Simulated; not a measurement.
# Rb2P2O8H4, r2SCAN: a self-consistent calculation at fixed positions

Program: an electronic-structure code (development build), plane waves with its own PAW datasets. The cell is a known structure type with other elements put in, at an estimated volume, with no exact symmetry. It was generated, and needn't be a real material.

## Input

Lengths are in Å, energies in eV and positions fractional. Keys for the starting density, mixing and convergence are left out.

```yaml
crystal:
  lattice:
    - [-0.03914217, 5.24117901, 3.45360465]
    - [-0.08859138, -5.2210174, 3.42309971]
    - [5.29969072, 0.01485693, -3.53581812]
  atoms:
    - { symbol: Rb, position: [0.507178, 0.518496, 0.999097] }
    - { symbol: Rb, position: [0.263932, 0.762082, 0.500698] }
    - { symbol: P, position: [0.002767, 0.005082, 0.00623] }
    - { symbol: P, position: [0.747235, 0.248171, 0.502867] }
    - { symbol: O, position: [0.273763, 0.212392, 0.231626] }
    - { symbol: O, position: [0.972183, 0.041792, 0.771254] }
    - { symbol: O, position: [0.804356, 0.227917, 0.266854] }
    - { symbol: O, position: [0.973465, 0.518796, 0.737621] }
    - { symbol: O, position: [0.965996, 0.728871, 0.934152] }
    - { symbol: O, position: [0.804909, 0.035936, 0.069928] }
    - { symbol: O, position: [0.775892, 0.043836, 0.563465] }
    - { symbol: O, position: [0.465301, 0.199341, 0.425899] }
    - { symbol: H, position: [0.292646, 0.363045, 0.37019] }
    - { symbol: H, position: [0.983496, 0.917249, 0.626742] }
    - { symbol: H, position: [0.640945, 0.220855, 0.112839] }
    - { symbol: H, position: [0.105689, 0.534336, 0.864372] }
kpoints:
  mp_grid: { grid: [4, 4, 4], shift: [0.5, 0.0, 0.5] }
magnetization:
  spin_polarized: false
scf:
  occupations: { method: fermi_dirac, width: 0.0399 }
hamiltonian:
  pseudopotentials: { kind: paw }
  xc: r2scan
basis:
  ecutwfc: 500
```

## Result

- Free energy: -12663.4565 eV per cell, -791.4660 eV per atom (its zero depends on the PAW datasets)
- Energy extrapolated to zero smearing: -12663.4464 eV per cell
- Valence electrons: 80
- k-points at the start of the run: 32
- Spin: not polarised

Electrons near each atom are the smooth valence density's integral over a sphere (radii in Å: Rb 1.40, P 1.39, O 0.95, H 0.66). The spheres may overlap, only waves up to 11 Å⁻¹ are summed, and the values aren't ionic charges.

| Atom | Electrons |
|---|---|
| Rb 1 | 7.50 |
| Rb 2 | 7.50 |
| P 3 | 10.53 |
| P 4 | 9.79 |
| O 5 | 6.29 |
| O 6 | 6.17 |
| O 7 | 6.06 |
| O 8 | 6.31 |
| O 9 | 6.05 |
| O 10 | 6.19 |
| O 11 | 6.11 |
| O 12 | 6.06 |
| H 13 | 0.98 |
| H 14 | 0.88 |
| H 15 | 0.71 |
| H 16 | 1.23 |

Long-wave Fourier components of the smooth valence density, as the integral over the cell of the density times exp(-iG·r), in electrons:

| h k l | d, Å | Re | Im |
|---|---|---|---|
| 0 0 1 | 5.233 | 0.41 | -0.34 |
| 1 -1 0 | 5.231 | -0.17 | 1.65 |
| 0 1 -1 | 5.104 | 10.2 | 10.2 |
| 1 0 -1 | 5.103 | 10.6 | -10.3 |
| 1 0 0 | 4.992 | 11.1 | 8.75 |
| 0 1 0 | 4.950 | 10.5 | -10.7 |
| 1 -1 1 | 3.717 | 17.4 | -0.83 |
| 1 -1 -1 | 3.682 | 18.0 | 0.69 |
| 1 1 -1 | 3.437 | 1.69 | -0.21 |
| 0 1 -2 | 3.029 | 4.25 | 16.5 |
| 1 0 -2 | 3.019 | -16.3 | 3.70 |
| 1 -2 1 | 2.995 | -12.5 | 3.57 |
| 2 -1 -1 | 2.995 | 3.62 | -13.5 |
| 2 -1 0 | 2.981 | -14.8 | -1.83 |

This state isn't known to be the ground state.
